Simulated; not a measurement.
# AuSb2, PBE: a self-consistent calculation at fixed positions

Program: an electronic-structure code (development build), plane waves with its own PAW datasets. The cell matches entry 9009002 of the Crystallography Open Database, at 0.973 times its volume per atom.

## Input

Lengths are in Å, energies in eV and positions fractional. Keys for the starting density, mixing and convergence are left out.

```yaml
crystal:
  lattice:
    - [0.0, 3.297786, 3.297786]
    - [3.297786, 0.0, 3.297786]
    - [3.297786, 3.297786, 0.0]
  atoms:
    - { symbol: Au, position: [0.0, 0.0, 0.0] }
    - { symbol: Sb, position: [0.25, 0.25, 0.25] }
    - { symbol: Sb, position: [0.75, 0.75, 0.75] }
kpoints:
  mp_grid: { grid: [5, 5, 5], shift: [0.0, 0.0, 0.0] }
magnetization:
  spin_polarized: false
scf:
  occupations: { method: fermi_dirac, width: 0.0713 }
  lower_state_search: "off"
hamiltonian:
  pseudopotentials: { kind: paw }
  xc: pbe
basis:
  ecutwfc: 420
```

## Result

- Free energy: -26117.7463 eV per cell, -8705.9154 eV per atom (its zero depends on the PAW datasets)
- Energy extrapolated to zero smearing: -26117.7302 eV per cell
- Valence electrons: 49
- k-points at the start of the run: 10
- Spin: not polarised

Electrons near each atom are the smooth valence density's integral over a sphere (radii in Å: Au 1.40, Sb 1.40). The spheres may overlap, only waves up to 11 Å⁻¹ are summed, and the values aren't ionic charges.

| Atom | Electrons |
|---|---|
| Au 1 | 17.98 |
| Sb 2 | 13.09 |
| Sb 3 | 13.09 |

Long-wave Fourier components of the smooth valence density, as its integral over the cell times exp(-iG·r), in electrons:

| h k l | d, Å | Re | Im |
|---|---|---|---|
| 0 0 1 | 3.808 | 13.9 | 0.00 |
| 0 1 0 | 3.808 | 13.9 | 0.00 |
| 1 0 0 | 3.808 | 13.9 | 0.00 |
| 1 1 1 | 3.808 | 13.9 | 0.00 |
| 0 1 1 | 3.298 | -6.43 | 0.00 |
| 1 0 1 | 3.298 | -6.43 | 0.00 |
| 1 1 0 | 3.298 | -6.43 | 0.00 |
| 0 1 -1 | 2.332 | 22.8 | 0.00 |
| 1 0 -1 | 2.332 | 22.8 | 0.00 |
| 1 1 2 | 2.332 | 22.8 | 0.00 |
| 1 2 1 | 2.332 | 22.8 | 0.00 |
| 1 -1 0 | 2.332 | 22.8 | 0.00 |
| 2 1 1 | 2.332 | 22.8 | 0.00 |
| 0 1 2 | 1.989 | 6.88 | 0.00 |

This state isn't known to be the ground state.
